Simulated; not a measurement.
# Ga2Pr3S8Na, a composed functional: a self-consistent calculation at fixed positions

Program: an electronic-structure code (development build), plane waves with its own PAW datasets. The cell is a known structure type with other elements put in, at an estimated volume. It was generated, and needn't be a real material.

## Input

Lengths are in Å, energies in eV and positions fractional. Keys for the starting density, mixing and convergence are left out.

```yaml
crystal:
  lattice:
    - [3.94031122, 6.82481822, 0.0]
    - [-3.94031122, 6.82481822, 0.0]
    - [0.0, 0.0, 6.31197401]
  atoms:
    - { symbol: Ga, position: [0.66667, 0.66666, 0.39747] }
    - { symbol: Ga, position: [0.33333, 0.33334, 0.60253] }
    - { symbol: Pr, position: [0.5, 0.5, 0.0] }
    - { symbol: Pr, position: [0.0, 0.5, 0.0] }
    - { symbol: Pr, position: [0.5, 0.0, 0.0] }
    - { symbol: S, position: [0.66667, 0.66666, 0.76784] }
    - { symbol: S, position: [0.33333, 0.33334, 0.23216] }
    - { symbol: S, position: [0.3558, 0.8221, 0.23651] }
    - { symbol: S, position: [0.8221, 0.3558, 0.23651] }
    - { symbol: S, position: [0.8221, 0.8221, 0.23651] }
    - { symbol: S, position: [0.1779, 0.1779, 0.76349] }
    - { symbol: S, position: [0.1779, 0.6442, 0.76349] }
    - { symbol: S, position: [0.6442, 0.1779, 0.76349] }
    - { symbol: Na, position: [0.0, 0.0, 0.5] }
kpoints:
  mp_grid: { grid: [3, 3, 3], shift: [0.0, 0.0, 0.5] }
magnetization:
  spin_polarized: false
scf:
  occupations: { method: fermi_dirac }
  lower_state_search: "off"
hamiltonian:
  pseudopotentials: { kind: paw }
  xc: { exchange: { slater: 0.81, rpw86: 0.19 }, correlation: lyp }
basis:
  ecutwfc: 420
```

## Result

- Free energy: -36019.6428 eV per cell, -2572.8316 eV per atom (its zero depends on the PAW datasets)
- Energy extrapolated to zero smearing: -36018.9912 eV per cell
- Valence electrons: 122
- k-points at the start of the run: 7
- Spin: not polarised

Electrons near each atom are the smooth valence density's integral over a sphere (radii in Å: Ga 1.40, Pr 1.40, S 1.32, Na 1.40). The spheres may overlap, only waves up to 11 Å⁻¹ are summed, and the values aren't ionic charges.

| Atom | Electrons |
|---|---|
| Ga 1 | 12.21 |
| Ga 2 | 12.21 |
| Pr 3 | 10.59 |
| Pr 4 | 10.59 |
| Pr 5 | 10.59 |
| S 6 | 5.43 |
| S 7 | 5.43 |
| S 8 | 5.37 |
| S 9 | 5.37 |
| S 10 | 5.37 |
| S 11 | 5.37 |
| S 12 | 5.37 |
| S 13 | 5.37 |
| Na 14 | 8.22 |

Long-wave Fourier components of the smooth valence density, as its integral over the cell times exp(-iG·r), in electrons:

| h k l | d, Å | Re | Im |
|---|---|---|---|
| 0 1 0 | 6.825 | -16.8 | 0.00 |
| 1 0 0 | 6.825 | -16.8 | 0.00 |
| 1 1 0 | 6.825 | -16.8 | 0.00 |
| 0 0 1 | 6.312 | 8.00 | 0.00 |
| 1 1 1 | 4.634 | -20.6 | 0.00 |
| 1 1 -1 | 4.634 | 4.44 | 0.00 |
| 0 1 1 | 4.634 | 4.44 | 0.00 |
| 0 1 -1 | 4.634 | -20.6 | 0.00 |
| 1 0 1 | 4.634 | 4.44 | 0.00 |
| 1 0 -1 | 4.634 | -20.6 | 0.00 |
| 1 2 0 | 3.940 | 20.3 | 0.00 |
| 2 1 0 | 3.940 | 20.3 | 0.00 |
| 1 -1 0 | 3.940 | 20.3 | 0.00 |
| 0 2 0 | 3.412 | 4.42 | 0.00 |

This state isn't known to be the ground state.
